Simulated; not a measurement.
# F6Ni2Mg2, PBE +U: a self-consistent calculation at fixed positions

Program: an electronic-structure code (development build), plane waves with its own PAW datasets. The cell is a known structure type with other elements put in, at an estimated volume. It was generated, and needn't be a real material.

## Input

Lengths are in Å, energies in eV and positions fractional. Keys for the starting density, mixing and convergence are left out.

```yaml
crystal:
  lattice:
    - [-0.33192423, 5.1522817, 0.0]
    - [2.41164763, 2.57614085, 3.79378497]
    - [2.41164763, 2.57614085, -3.79378497]
  atoms:
    - { symbol: F, position: [0.963, 0.239, 0.239] }
    - { symbol: F, position: [0.037, 0.761, 0.761] }
    - { symbol: F, position: [0.5, 0.2305, 0.7695] }
    - { symbol: F, position: [0.5, 0.7695, 0.2305] }
    - { symbol: F, position: [0.442, 0.278, 0.278] }
    - { symbol: F, position: [0.558, 0.722, 0.722] }
    - { symbol: Ni, position: [0.5, 0.5, 0.5] }
    - { symbol: Mg, position: [0.0, 0.2516, 0.7484] }
    - { symbol: Mg, position: [0.0, 0.7484, 0.2516] }
    - { symbol: Ni, position: [0.5, 0.0, 0.0] }
kpoints:
  mp_grid: { grid: [5, 4, 4], shift: [0.5, 0.0, 0.0] }
magnetization:
  spin_polarized: true
scf:
  occupations: { method: fermi_dirac, width: 0.0308 }
hamiltonian:
  pseudopotentials: { kind: paw }
  xc: pbe
  hubbard:
    projectors: all-electron-ortho-atomic
    sites: [{ species: Ni, l: d, u_eff: 4.87 }]
    double_counting: amf
basis:
  ecutwfc: 420
```

## Result

- Free energy: -20377.1505 eV per cell, -2037.7150 eV per atom (its zero depends on the PAW datasets)
- Energy extrapolated to zero smearing: -20377.1480 eV per cell
- Valence electrons: 98
- k-points at the start of the run: 27
- Spin: collinear
- Total spin moment of the cell: about -0.2 μB

Electrons near each atom are the smooth valence density's integral over a sphere (radii in Å: F 0.96, Ni 1.38, Mg 1.40). The spheres may overlap, only waves up to 11 Å⁻¹ are summed, and the values aren't ionic charges. The spin moments are the program's own, from other spheres that don't overlap.

| Atom | Electrons | Spin moment, μB |
|---|---|---|
| F 1 | 6.83 | 0.01 |
| F 2 | 6.83 | 0.01 |
| F 3 | 6.83 | -0.01 |
| F 4 | 6.83 | -0.01 |
| F 5 | 6.88 | 0.00 |
| F 6 | 6.88 | 0.00 |
| Ni 7 | 19.44 | -0.10 |
| Mg 8 | 8.76 | 0.00 |
| Mg 9 | 8.76 | 0.00 |
| Ni 10 | 19.57 | -0.05 |

Long-wave Fourier components of the smooth valence density, as its integral over the cell times exp(-iG·r), in electrons:

| h k l | d, Å | Re | Im |
|---|---|---|---|
| 1 0 1 | 4.263 | -0.30 | 0.00 |
| 1 1 0 | 4.263 | -0.30 | 0.00 |
| 0 0 1 | 4.258 | 0.03 | 0.00 |
| 0 1 0 | 4.258 | 0.03 | 0.00 |
| 0 1 -1 | 3.794 | 26.4 | 0.00 |
| 1 0 0 | 3.764 | -25.5 | 0.00 |
| 1 1 1 | 3.529 | -24.7 | 0.00 |
| 1 1 -1 | 2.672 | -28.5 | 0.00 |
| 1 -1 1 | 2.672 | -28.5 | 0.00 |
| 1 0 2 | 2.584 | -27.8 | 0.00 |
| 1 2 0 | 2.584 | -27.8 | 0.00 |
| 2 1 1 | 2.576 | 30.6 | 0.00 |
| 0 1 1 | 2.572 | 28.8 | 0.00 |
| 1 2 -1 | 2.270 | 4.56 | 0.00 |

This state isn't known to be the ground state.
